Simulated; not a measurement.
# Ga4Pt12, a composed functional: a self-consistent calculation at fixed positions

Program: an electronic-structure code (development build), plane waves with its own PAW datasets. The cell is strained, with displaced atoms. It was generated, and needn't be a real material.

## Input

Lengths are in Å, energies in eV and positions fractional. Keys for the starting density, mixing and convergence are left out.

```yaml
crystal:
  lattice:
    - [5.453788, -0.079061, 0.026365]
    - [-0.079061, 5.608278, 0.072687]
    - [0.037994, 0.104748, 7.740855]
  atoms:
    - { symbol: Ga, position: [0.994028, 0.505743, 0.257055] }
    - { symbol: Ga, position: [0.50549, 0.999865, 0.253542] }
    - { symbol: Ga, position: [0.503209, 0.986135, 0.738384] }
    - { symbol: Ga, position: [0.007982, 0.496554, 0.734212] }
    - { symbol: Pt, position: [0.233772, 0.717115, 0.001586] }
    - { symbol: Pt, position: [0.262502, 0.239336, 0.004838] }
    - { symbol: Pt, position: [0.767445, 0.264852, 0.992805] }
    - { symbol: Pt, position: [0.709456, 0.767035, 0.005118] }
    - { symbol: Pt, position: [0.007254, 0.995814, 0.246654] }
    - { symbol: Pt, position: [0.494077, 0.488741, 0.750938] }
    - { symbol: Pt, position: [0.995722, 0.004312, 0.754334] }
    - { symbol: Pt, position: [0.503276, 0.498661, 0.251469] }
    - { symbol: Pt, position: [0.295133, 0.802266, 0.501834] }
    - { symbol: Pt, position: [0.207086, 0.295274, 0.492259] }
    - { symbol: Pt, position: [0.712569, 0.206821, 0.501292] }
    - { symbol: Pt, position: [0.795003, 0.715608, 0.50669] }
kpoints:
  mp_grid: { grid: [4, 3, 3], shift: [0.0, 0.0, 0.0] }
magnetization:
  spin_polarized: false
scf:
  occupations: { method: tetrahedron }
  lower_state_search: "off"
hamiltonian:
  pseudopotentials: { kind: paw }
  xc: { exchange: b88, correlation: pbe }
basis:
  ecutwfc: 420
```

## Result

- Free energy: -165937.1273 eV per cell, -10371.0705 eV per atom (its zero depends on the PAW datasets)
- Valence electrons: 268
- k-points at the start of the run: 19
- Spin: not polarised

Electrons near each atom are the smooth valence density's integral over a sphere (radii in Å: Ga 1.40, Pt 1.40). The spheres may overlap, only waves up to 11 Å⁻¹ are summed, and the values aren't ionic charges.

| Atom | Electrons |
|---|---|
| Ga 1 | 12.36 |
| Ga 2 | 12.38 |
| Ga 3 | 12.42 |
| Ga 4 | 12.39 |
| Pt 5 | 17.14 |
| Pt 6 | 17.14 |
| Pt 7 | 17.12 |
| Pt 8 | 17.18 |
| Pt 9 | 17.12 |
| Pt 10 | 17.13 |
| Pt 11 | 17.10 |
| Pt 12 | 17.15 |
| Pt 13 | 17.18 |
| Pt 14 | 17.20 |
| Pt 15 | 17.16 |
| Pt 16 | 17.19 |

Long-wave Fourier components of the smooth valence density, as its integral over the cell times exp(-iG·r), in electrons:

| h k l | d, Å | Re | Im |
|---|---|---|---|
| 0 0 1 | 7.739 | -2.13 | -0.31 |
| 0 1 0 | 5.605 | -0.45 | -0.38 |
| 1 0 0 | 5.452 | -1.34 | -0.38 |
| 0 1 1 | 4.598 | -1.03 | -0.32 |
| 0 1 -1 | 4.483 | -2.72 | -0.40 |
| 1 0 1 | 4.479 | -3.00 | -0.46 |
| 1 0 -1 | 4.435 | -0.85 | -0.67 |
| 1 -1 0 | 3.966 | 7.60 | 5.30 |
| 0 0 2 | 3.869 | 11.9 | -2.66 |
| 1 1 0 | 3.853 | 6.84 | 0.39 |
| 1 -1 -1 | 3.546 | 8.39 | 4.85 |
| 1 -1 1 | 3.513 | 2.42 | 2.12 |
| 1 1 1 | 3.485 | 4.98 | 1.20 |
| 1 1 -1 | 3.414 | 6.73 | -1.75 |

This state isn't known to be the ground state.
